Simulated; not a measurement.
# Fe5Th, PBE: a self-consistent calculation at fixed positions

Program: an electronic-structure code (development build), plane waves with its own PAW datasets. The cell is strained, with displaced atoms. It was generated, and needn't be a real material.

## Input

Lengths are in Å, energies in eV and positions fractional. Keys for the starting density, mixing and convergence are left out.

```yaml
crystal:
  lattice:
    - [4.934217, 0.062129, 0.005697]
    - [-2.413303, 4.323709, -0.018212]
    - [0.004508, -0.014037, 4.122878]
  atoms:
    - { symbol: Fe, position: [0.326387, 0.654723, 0.998261] }
    - { symbol: Fe, position: [0.637202, 0.375885, 0.974575] }
    - { symbol: Fe, position: [0.493017, 0.995543, 0.509783] }
    - { symbol: Fe, position: [0.501377, 0.497704, 0.5147] }
    - { symbol: Fe, position: [0.953053, 0.486818, 0.539218] }
    - { symbol: Th, position: [0.026984, 0.029464, 0.981546] }
kpoints:
  mp_grid: { grid: [4, 4, 5], shift: [0.0, 0.0, 0.0] }
magnetization:
  spin_polarized: false
scf:
  occupations: { method: fermi_dirac }
  lower_state_search: "off"
hamiltonian:
  pseudopotentials: { kind: paw }
  xc: pbe
basis:
  ecutwfc: 420
```

## Result

- Free energy: -35634.6795 eV per cell, -5939.1132 eV per atom (its zero depends on the PAW datasets)
- Energy extrapolated to zero smearing: -35634.4442 eV per cell
- Valence electrons: 92
- k-points at the start of the run: 42
- Spin: not polarised

Electrons near each atom are the smooth valence density's integral over a sphere (radii in Å: Fe 1.40, Th 1.40). The spheres may overlap, only waves up to 11 Å⁻¹ are summed, and the values aren't ionic charges.

| Atom | Electrons |
|---|---|
| Fe 1 | 15.98 |
| Fe 2 | 16.23 |
| Fe 3 | 15.86 |
| Fe 4 | 16.21 |
| Fe 5 | 16.01 |
| Th 6 | 8.71 |

Long-wave Fourier components of the smooth valence density, as the integral over the cell of the density times exp(-iG·r), in electrons:

| h k l | d, Å | Re | Im |
|---|---|---|---|
| 0 1 0 | 4.354 | -24.0 | -0.56 |
| 1 0 0 | 4.339 | -22.4 | 0.55 |
| 1 -1 0 | 4.247 | -13.7 | -4.81 |
| 0 0 1 | 4.123 | -6.56 | 8.31 |
| 0 1 -1 | 3.004 | -1.25 | 5.66 |
| 1 0 -1 | 2.991 | 5.25 | -5.18 |
| 1 0 1 | 2.987 | 1.26 | -4.99 |
| 0 1 1 | 2.983 | 1.72 | -2.52 |
| 1 -1 1 | 2.966 | 10.7 | -0.47 |
| 1 -1 -1 | 2.950 | 6.01 | 3.78 |
| 1 1 0 | 2.529 | 13.1 | -4.98 |
| 1 -2 0 | 2.475 | 9.67 | 7.85 |
| 2 -1 0 | 2.466 | 11.6 | 1.79 |
| 0 2 0 | 2.177 | 25.2 | 2.36 |

This state isn't known to be the ground state. Spin polarisation was switched off, and a magnetic state may lie much lower.
